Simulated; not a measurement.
# Cs2Cr2I6, a composed functional: a self-consistent calculation at fixed positions

Program: an electronic-structure code (development build), plane waves with its own PAW datasets. The cell is a known structure type with other elements put in, then strained and with its atoms displaced. It was generated, and needn't be a real material.

## Input

Lengths are in Å, energies in eV and positions fractional. Keys for the starting density, mixing and convergence are left out.

```yaml
crystal:
  lattice:
    - [4.003759, 7.018079, 0.100386]
    - [-3.731003, 6.860603, 0.029822]
    - [0.060528, 0.064483, 6.830074]
  atoms:
    - { symbol: Cs, position: [0.310092, 0.309276, 0.759841] }
    - { symbol: Cs, position: [0.633593, 0.649619, 0.257633] }
    - { symbol: Cr, position: [0.979934, 0.987432, 0.995149] }
    - { symbol: Cr, position: [0.996201, 0.997311, 0.487469] }
    - { symbol: I, position: [0.201178, 0.609353, 0.259822] }
    - { symbol: I, position: [0.288452, 0.834601, 0.739698] }
    - { symbol: I, position: [0.151095, 0.17804, 0.283803] }
    - { symbol: I, position: [0.883865, 0.312092, 0.757662] }
    - { symbol: I, position: [0.671106, 0.166859, 0.263744] }
    - { symbol: I, position: [0.817568, 0.858497, 0.784468] }
kpoints:
  mp_grid: { grid: [3, 3, 3], shift: [0.0, 0.5, 0.5] }
magnetization:
  spin_polarized: false
scf:
  occupations: { method: gaussian, width: 0.0145 }
  lower_state_search: "off"
hamiltonian:
  pseudopotentials: { kind: paw }
  xc:
    exchange: { pbe: { weight: 1.0, kappa: 0.89, mu: 0.2648 } }
    correlation: pbesol
basis:
  ecutwfc: 420
```

## Result

- Free energy: -63648.8234 eV per cell, -6364.8823 eV per atom (its zero depends on the PAW datasets)
- Energy extrapolated to zero smearing: -63648.8209 eV per cell
- Valence electrons: 148
- k-points at the start of the run: 14
- Spin: not polarised

Electrons near each atom are the smooth valence density's integral over a sphere (radii in Å: Cs 1.40, Cr 1.40, I 1.40). The spheres may overlap, only waves up to 11 Å⁻¹ are summed, and the values aren't ionic charges.

| Atom | Electrons |
|---|---|
| Cs 1 | 6.70 |
| Cs 2 | 6.69 |
| Cr 3 | 13.12 |
| Cr 4 | 13.08 |
| I 5 | 15.11 |
| I 6 | 15.18 |
| I 7 | 15.15 |
| I 8 | 15.16 |
| I 9 | 15.16 |
| I 10 | 15.18 |

Long-wave Fourier components of the smooth valence density, as its integral over the cell times exp(-iG·r), in electrons:

| h k l | d, Å | Re | Im |
|---|---|---|---|
| 1 1 0 | 6.934 | 34.2 | 3.39 |
| 1 0 0 | 6.869 | 38.4 | -3.70 |
| 0 0 1 | 6.828 | -2.31 | -0.64 |
| 0 1 0 | 6.640 | 32.6 | -5.97 |
| 1 1 1 | 4.910 | 11.9 | 4.77 |
| 1 0 1 | 4.903 | -10.0 | 14.9 |
| 1 1 -1 | 4.822 | -15.2 | 6.80 |
| 1 0 -1 | 4.784 | 11.1 | -1.26 |
| 0 1 -1 | 4.775 | 14.8 | -4.51 |
| 0 1 1 | 4.746 | -14.8 | 12.8 |
| 2 1 0 | 4.039 | 4.94 | -6.15 |
| 1 2 0 | 3.900 | 6.03 | 8.19 |
| 1 -1 0 | 3.865 | 9.00 | 15.0 |
| 2 1 1 | 3.515 | 11.5 | 2.95 |

This state isn't known to be the ground state.
